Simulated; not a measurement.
# Cl5FeGe, PBE: a self-consistent calculation at fixed positions

Program: an electronic-structure code (development build), plane waves with its own PAW datasets. The cell is a crystal's, with a point defect. It was generated, and needn't be a real material.

## Input

Lengths are in Å, energies in eV and positions fractional. Keys for the starting density, mixing and convergence are left out.

```yaml
crystal:
  lattice:
    - [6.543774, -0.096164, -0.047466]
    - [-3.355168, 5.595699, 0.016077]
    - [-3.341868, 1.889424, 5.796143]
  atoms:
    - { symbol: Cl, position: [0.394354, 0.969509, 0.232566] }
    - { symbol: Cl, position: [0.003075, 0.153343, 0.261284] }
    - { symbol: Cl, position: [0.820406, 0.61685, 0.235612] }
    - { symbol: Cl, position: [0.982025, 0.810345, 0.741065] }
    - { symbol: Cl, position: [0.224002, 0.46167, 0.727824] }
    - { symbol: Fe, position: [0.515381, 0.540675, 0.493027] }
    - { symbol: Ge, position: [0.003875, 0.987328, 0.99639] }
kpoints:
  mp_grid: { grid: [4, 4, 3], shift: [0.0, 0.5, 0.0] }
magnetization:
  spin_polarized: true
  magnetic_field: -94.78
scf:
  occupations: { method: fermi_dirac, width: 0.0607 }
hamiltonian:
  pseudopotentials: { kind: paw }
  xc: pbe
total_charge: -1
basis:
  ecutwfc: 420
```

## Result

- Free energy: -14172.3962 eV per cell, -2024.6280 eV per atom (its zero depends on the PAW datasets)
- Energy extrapolated to zero smearing: -14172.3629 eV per cell
- Valence electrons: 66
- k-points at the start of the run: 24
- Spin: collinear
- Total spin moment of the cell: about -4.0 μB

Electrons near each atom are the smooth valence density's integral over a sphere (radii in Å: Cl 1.28, Fe 1.40, Ge 1.40). The spheres may overlap, only waves up to 11 Å⁻¹ are summed, and the values aren't ionic charges. The spin moments are the program's own, from other spheres that don't overlap.

| Atom | Electrons | Spin moment, μB |
|---|---|---|
| Cl 1 | 6.24 | -0.03 |
| Cl 2 | 6.20 | -0.06 |
| Cl 3 | 6.26 | -0.04 |
| Cl 4 | 6.21 | -0.07 |
| Cl 5 | 6.16 | -0.08 |
| Fe 6 | 14.63 | -3.37 |
| Ge 7 | 12.87 | -0.05 |

Long-wave Fourier components of the smooth valence density, as its integral over the cell times exp(-iG·r), in electrons:

| h k l | d, Å | Re | Im |
|---|---|---|---|
| 0 0 1 | 5.774 | -2.26 | -6.20 |
| 1 -1 -1 | 5.440 | 1.30 | -8.03 |
| 0 1 0 | 5.286 | -0.41 | 8.59 |
| 1 0 0 | 5.275 | 8.47 | -2.45 |
| 1 -1 0 | 4.742 | 27.8 | -1.48 |
| 1 0 -1 | 4.710 | 17.6 | -4.29 |
| 0 1 1 | 4.664 | 21.6 | -8.56 |
| 1 -1 -2 | 3.469 | 20.7 | 0.78 |
| 0 1 -1 | 3.418 | 24.9 | 3.25 |
| 1 0 1 | 3.394 | 26.0 | 2.19 |
| 2 -1 -1 | 3.271 | 12.4 | 0.83 |
| 1 -2 -1 | 3.260 | 9.18 | -1.80 |
| 1 1 0 | 3.178 | 16.3 | -3.88 |
| 1 0 -2 | 2.959 | -7.04 | 3.03 |

This state isn't known to be the ground state.
